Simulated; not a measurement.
# V4O6, PBE: a self-consistent calculation at fixed positions

Program: an electronic-structure code (development build), plane waves with its own PAW datasets. The cell is strained, with displaced atoms. It was generated, and needn't be a real material.

## Input

Lengths are in Å, energies in eV and positions fractional. Keys for the starting density, mixing and convergence are left out.

```yaml
crystal:
  lattice:
    - [5.37490618, 0.01618969, -0.00188974]
    - [3.18600484, 4.31357008, -0.02342873]
    - [3.17637142, 1.58647149, 4.03074903]
  atoms:
    - { symbol: V, position: [0.09799522, 0.10588721, 0.10086076] }
    - { symbol: V, position: [0.37995354, 0.41072475, 0.41834051] }
    - { symbol: V, position: [0.88079699, 0.9182682, 0.91311623] }
    - { symbol: V, position: [0.60233451, 0.58100702, 0.63523598] }
    - { symbol: O, position: [0.68822117, 0.78252891, 0.25983574] }
    - { symbol: O, position: [0.24754089, 0.71104843, 0.81102961] }
    - { symbol: O, position: [0.81089089, 0.26514776, 0.69873289] }
    - { symbol: O, position: [0.31882861, 0.16844168, 0.74363155] }
    - { symbol: O, position: [0.74839527, 0.30632725, 0.20305953] }
    - { symbol: O, position: [0.17165982, 0.75156928, 0.31010436] }
kpoints:
  mp_grid: { grid: [5, 5, 5], shift: [0.0, 0.5, 0.0] }
magnetization:
  spin_polarized: false
scf:
  occupations: { method: fermi_dirac }
  lower_state_search: "off"
hamiltonian:
  pseudopotentials: { kind: paw }
  xc: pbe
basis:
  ecutwfc: 420
```

## Result

- Free energy: -15021.4754 eV per cell, -1502.1475 eV per atom (its zero depends on the PAW datasets)
- Energy extrapolated to zero smearing: -15021.3802 eV per cell
- Valence electrons: 88
- k-points at the start of the run: 63
- Spin: not polarised

Electrons near each atom are the smooth valence density's integral over a sphere (radii in Å: V 1.40, O 0.95). The spheres may overlap, only waves up to 11 Å⁻¹ are summed, and the values aren't ionic charges.

| Atom | Electrons |
|---|---|
| V 1 | 17.86 |
| V 2 | 18.09 |
| V 3 | 17.85 |
| V 4 | 18.42 |
| O 5 | 6.48 |
| O 6 | 6.60 |
| O 7 | 7.10 |
| O 8 | 6.65 |
| O 9 | 6.58 |
| O 10 | 6.70 |

Long-wave Fourier components of the smooth valence density, as its integral over the cell times exp(-iG·r), in electrons:

| h k l | d, Å | Re | Im |
|---|---|---|---|
| 1 1 1 | 4.580 | 2.80 | -0.34 |
| 0 0 1 | 4.040 | 0.65 | 1.76 |
| 0 1 0 | 4.016 | -0.52 | -0.92 |
| 1 0 0 | 4.003 | 0.45 | 0.48 |
| 1 1 0 | 3.608 | 20.2 | -1.17 |
| 1 0 1 | 3.591 | 17.9 | -1.14 |
| 0 1 1 | 3.559 | 22.0 | -0.30 |
| 1 1 2 | 2.663 | -31.9 | 6.74 |
| 2 1 1 | 2.661 | -32.1 | -1.30 |
| 1 2 1 | 2.656 | -30.7 | 0.57 |
| 0 1 -1 | 2.443 | 20.3 | 1.22 |
| 1 0 -1 | 2.427 | 19.6 | 4.88 |
| 1 -1 0 | 2.411 | 19.3 | 0.19 |
| 2 2 1 | 2.308 | 2.73 | 1.01 |

This state isn't known to be the ground state.
